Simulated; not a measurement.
# InKH6, r2SCAN: a self-consistent calculation at fixed positions

Program: an electronic-structure code (development build), plane waves with its own PAW datasets. The cell is a crystal's, with a point defect. It was generated, and needn't be a real material.

## Input

Lengths are in Å, energies in eV and positions fractional. Keys for the starting density, mixing and convergence are left out.

```yaml
crystal:
  lattice:
    - [2.520517, 4.29285, 0.001584]
    - [-2.530442, 4.29858, 0.006445]
    - [-0.000998, -2.859703, 4.349875]
  atoms:
    - { symbol: In, position: [0.014293, 0.000999, 0.003794] }
    - { symbol: K, position: [0.499654, 0.492366, 0.49544] }
    - { symbol: H, position: [0.880605, 0.633133, 0.760587] }
    - { symbol: H, position: [0.247832, 0.879504, 0.751694] }
    - { symbol: H, position: [0.628796, 0.25156, 0.7519] }
    - { symbol: H, position: [0.129184, 0.383332, 0.254192] }
    - { symbol: H, position: [0.747512, 0.1185, 0.245073] }
    - { symbol: H, position: [0.380048, 0.748414, 0.246071] }
kpoints:
  mp_grid: { grid: [4, 4, 4], shift: [0.0, 0.5, 0.0] }
magnetization:
  spin_polarized: false
scf:
  occupations: { method: fermi_dirac }
  lower_state_search: "off"
hamiltonian:
  pseudopotentials: { kind: paw }
  xc: r2scan
total_charge: -1
basis:
  ecutwfc: 500
```

## Result

- Free energy: -7240.0733 eV per cell, -905.0092 eV per atom (its zero depends on the PAW datasets)
- Energy extrapolated to zero smearing: -7240.0313 eV per cell
- Valence electrons: 29
- k-points at the start of the run: 32
- Spin: not polarised

Electrons near each atom are the smooth valence density's integral over a sphere (radii in Å: In 1.40, K 1.40, H 0.66). The spheres may overlap, only waves up to 11 Å⁻¹ are summed, and the values aren't ionic charges.

| Atom | Electrons |
|---|---|
| In 1 | 11.74 |
| K 2 | 8.36 |
| H 3 | 0.67 |
| H 4 | 0.68 |
| H 5 | 0.67 |
| H 6 | 0.68 |
| H 7 | 0.67 |
| H 8 | 0.68 |

Long-wave Fourier components of the smooth valence density, as its integral over the cell times exp(-iG·r), in electrons:

| h k l | d, Å | Re | Im |
|---|---|---|---|
| 0 0 1 | 4.353 | 3.30 | -0.42 |
| 0 1 0 | 4.138 | 3.15 | -0.29 |
| 1 0 0 | 4.126 | 3.07 | -0.84 |
| 1 1 -1 | 4.078 | 3.03 | -0.86 |
| 1 0 -1 | 3.621 | 15.2 | -0.75 |
| 0 1 -1 | 3.621 | 15.2 | 0.26 |
| 1 1 0 | 3.592 | 15.1 | -0.42 |
| 0 1 1 | 2.616 | 10.5 | 0.23 |
| 1 0 1 | 2.610 | 10.4 | -0.51 |
| 1 1 -2 | 2.597 | 10.4 | -0.30 |
| 1 -1 0 | 2.526 | 8.77 | -0.71 |
| 1 2 -1 | 2.494 | 8.56 | -0.10 |
| 2 1 -1 | 2.489 | 8.51 | -0.89 |
| 1 0 -2 | 2.240 | 1.90 | -0.10 |

This state isn't known to be the ground state.
